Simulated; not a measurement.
# O8Al4Ca2, PBE: a self-consistent calculation at fixed positions

Program: an electronic-structure code (development build), plane waves with its own PAW datasets. The cell is a slab in vacuum. It was generated, and needn't be a real material.

## Input

Lengths are in Å, energies in eV and positions fractional. Keys for the starting density, mixing and convergence are left out.

```yaml
crystal:
  lattice:
    - [5.532293, 0.0, 0.0]
    - [-1.676875, -6.756926, 0.0]
    - [0.0, 0.0, 18.67751059]
  atoms:
    - { symbol: O, position: [0.648342, 0.069673, 0.44746439] }
    - { symbol: O, position: [0.325656, 0.911556, 0.54273018] }
    - { symbol: O, position: [0.14015, 0.077612, 0.44641786] }
    - { symbol: O, position: [0.842788, 0.896003, 0.54995185] }
    - { symbol: Al, position: [0.340999, 0.889002, 0.44381464] }
    - { symbol: Al, position: [0.647269, 0.113531, 0.5523131] }
    - { symbol: Ca, position: [0.720556, 0.423415, 0.45174612] }
    - { symbol: Ca, position: [0.273234, 0.555866, 0.55618536] }
    - { symbol: O, position: [0.556374, 0.679906, 0.44566321] }
    - { symbol: O, position: [0.471168, 0.306715, 0.54588247] }
    - { symbol: O, position: [0.048617, 0.697774, 0.44558114] }
    - { symbol: O, position: [0.926597, 0.285696, 0.54887571] }
    - { symbol: Al, position: [0.831299, 0.860235, 0.44679942] }
    - { symbol: Al, position: [0.149517, 0.105623, 0.54360243] }
kpoints:
  mp_grid: { grid: [4, 3, 1], shift: [0.5, 0.0, 0.0] }
magnetization:
  spin_polarized: false
scf:
  occupations: { method: fermi_dirac }
hamiltonian:
  pseudopotentials: { kind: paw }
  xc: pbe
basis:
  ecutwfc: 420
efield:
  axis: 3
  dipole_correction: true
  amplitude: -0.272
```

## Result

- Free energy: -10339.3573 eV per cell, -738.5255 eV per atom (its zero depends on the PAW datasets)
- Energy extrapolated to zero smearing: -10339.3573 eV per cell
- Valence electrons: 80
- k-points at the start of the run: 6
- Spin: not polarised

Electrons near each atom are the smooth valence density's integral over a sphere (radii in Å: O 0.95, Al 1.40, Ca 1.40). The spheres may overlap, only waves up to 11 Å⁻¹ are summed, and the values aren't ionic charges.

| Atom | Electrons |
|---|---|
| O 1 | 5.80 |
| O 2 | 5.83 |
| O 3 | 5.79 |
| O 4 | 5.71 |
| Al 5 | 3.62 |
| Al 6 | 3.71 |
| Ca 7 | 8.64 |
| Ca 8 | 8.45 |
| O 9 | 5.78 |
| O 10 | 5.77 |
| O 11 | 5.79 |
| O 12 | 5.80 |
| Al 13 | 3.86 |
| Al 14 | 3.56 |

Long-wave Fourier components of the smooth valence density, as its integral over the cell times exp(-iG·r), in electrons:

| h k l | d, Å | Re | Im |
|---|---|---|---|
| 0 0 1 | 18.677 | -74.9 | -0.75 |
| 0 0 2 | 9.339 | 60.7 | 1.26 |
| 0 1 0 | 6.757 | 2.83 | 0.35 |
| 0 1 1 | 6.354 | -0.02 | -0.81 |
| 0 1 -1 | 6.354 | -5.33 | 0.44 |
| 0 0 3 | 6.226 | -40.7 | -1.35 |
| 0 1 2 | 5.474 | -2.44 | 0.78 |
| 0 1 -2 | 5.474 | 7.01 | -1.32 |
| 1 0 0 | 5.369 | -2.19 | 1.74 |
| 1 0 1 | 5.160 | 6.29 | -1.54 |
| 1 0 -1 | 5.160 | -2.04 | -1.81 |
| 1 -1 0 | 4.805 | -2.79 | -1.70 |
| 0 0 4 | 4.669 | 18.7 | 0.98 |
| 1 0 2 | 4.655 | -9.64 | 1.26 |

This state isn't known to be the ground state.
